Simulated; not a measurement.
# Ca4Al8, a composed functional: a self-consistent calculation at fixed positions

Program: an electronic-structure code (development build), plane waves with its own PAW datasets. The cell is strained, with displaced atoms. It was generated, and needn't be a real material.

## Input

Lengths are in Å, energies in eV and positions fractional. Keys for the starting density, mixing and convergence are left out.

```yaml
crystal:
  lattice:
    - [-3.868714, 7.850809, 3.898803]
    - [3.94246, -0.030994, 4.034537]
    - [3.890057, 3.925371, 0.02141]
  atoms:
    - { symbol: Ca, position: [0.053231, 0.123807, 0.189436] }
    - { symbol: Ca, position: [0.542312, 0.705112, 0.151656] }
    - { symbol: Ca, position: [0.4523, 0.296936, 0.88833] }
    - { symbol: Ca, position: [0.925536, 0.835124, 0.841295] }
    - { symbol: Al, position: [0.237731, 0.741239, 0.493626] }
    - { symbol: Al, position: [0.736666, 0.246431, 0.524994] }
    - { symbol: Al, position: [0.999742, 0.444048, 0.506885] }
    - { symbol: Al, position: [0.511173, 0.946076, 0.489383] }
    - { symbol: Al, position: [0.250957, 0.738741, 0.011627] }
    - { symbol: Al, position: [0.724715, 0.244043, 0.030726] }
    - { symbol: Al, position: [0.240746, 0.280855, 0.526512] }
    - { symbol: Al, position: [0.724537, 0.74021, 0.525049] }
kpoints:
  mp_grid: { grid: [2, 4, 4], shift: [0.0, 0.5, 0.0] }
magnetization:
  spin_polarized: false
scf:
  occupations: { method: fermi_dirac }
  lower_state_search: "off"
hamiltonian:
  pseudopotentials: { kind: paw }
  xc:
    exchange: { pbe: { weight: 1.0, kappa: 0.477, mu: 0.2172 } }
    correlation: pbe
basis:
  ecutwfc: 420
```

## Result

- Free energy: -11517.6193 eV per cell, -959.8016 eV per atom (its zero depends on the PAW datasets)
- Energy extrapolated to zero smearing: -11517.5204 eV per cell
- Valence electrons: 64
- k-points at the start of the run: 16
- Spin: not polarised

Electrons near each atom are the smooth valence density's integral over a sphere (radii in Å: Ca 1.40, Al 1.40). The spheres may overlap, only waves up to 11 Å⁻¹ are summed, and the values aren't ionic charges.

| Atom | Electrons |
|---|---|
| Ca 1 | 8.57 |
| Ca 2 | 8.65 |
| Ca 3 | 8.61 |
| Ca 4 | 8.56 |
| Al 5 | 2.17 |
| Al 6 | 2.14 |
| Al 7 | 2.16 |
| Al 8 | 2.29 |
| Al 9 | 2.09 |
| Al 10 | 2.18 |
| Al 11 | 2.15 |
| Al 12 | 2.22 |

Long-wave Fourier components of the smooth valence density, as the integral over the cell of the density times exp(-iG·r), in electrons:

| h k l | d, Å | Re | Im |
|---|---|---|---|
| 1 0 0 | 9.007 | -1.48 | 0.96 |
| 0 1 0 | 4.842 | 4.48 | 1.26 |
| 1 0 1 | 4.746 | -5.83 | 0.76 |
| 0 1 1 | 4.733 | 2.03 | -1.52 |
| 1 -1 0 | 4.607 | 15.1 | 0.95 |
| 1 1 1 | 4.559 | -15.9 | 0.63 |
| 0 0 1 | 4.526 | 10.7 | -1.71 |
| 2 0 0 | 4.503 | 16.9 | -0.08 |
| 1 1 0 | 3.989 | 3.77 | 0.42 |
| 2 0 1 | 3.933 | -1.98 | 0.10 |
| 1 -1 -1 | 3.897 | -3.86 | -2.47 |
| 2 1 1 | 3.622 | -1.45 | -3.17 |
| 2 -1 0 | 3.622 | 3.53 | -0.41 |
| 1 0 -1 | 3.583 | -1.12 | -0.17 |

This state isn't known to be the ground state.
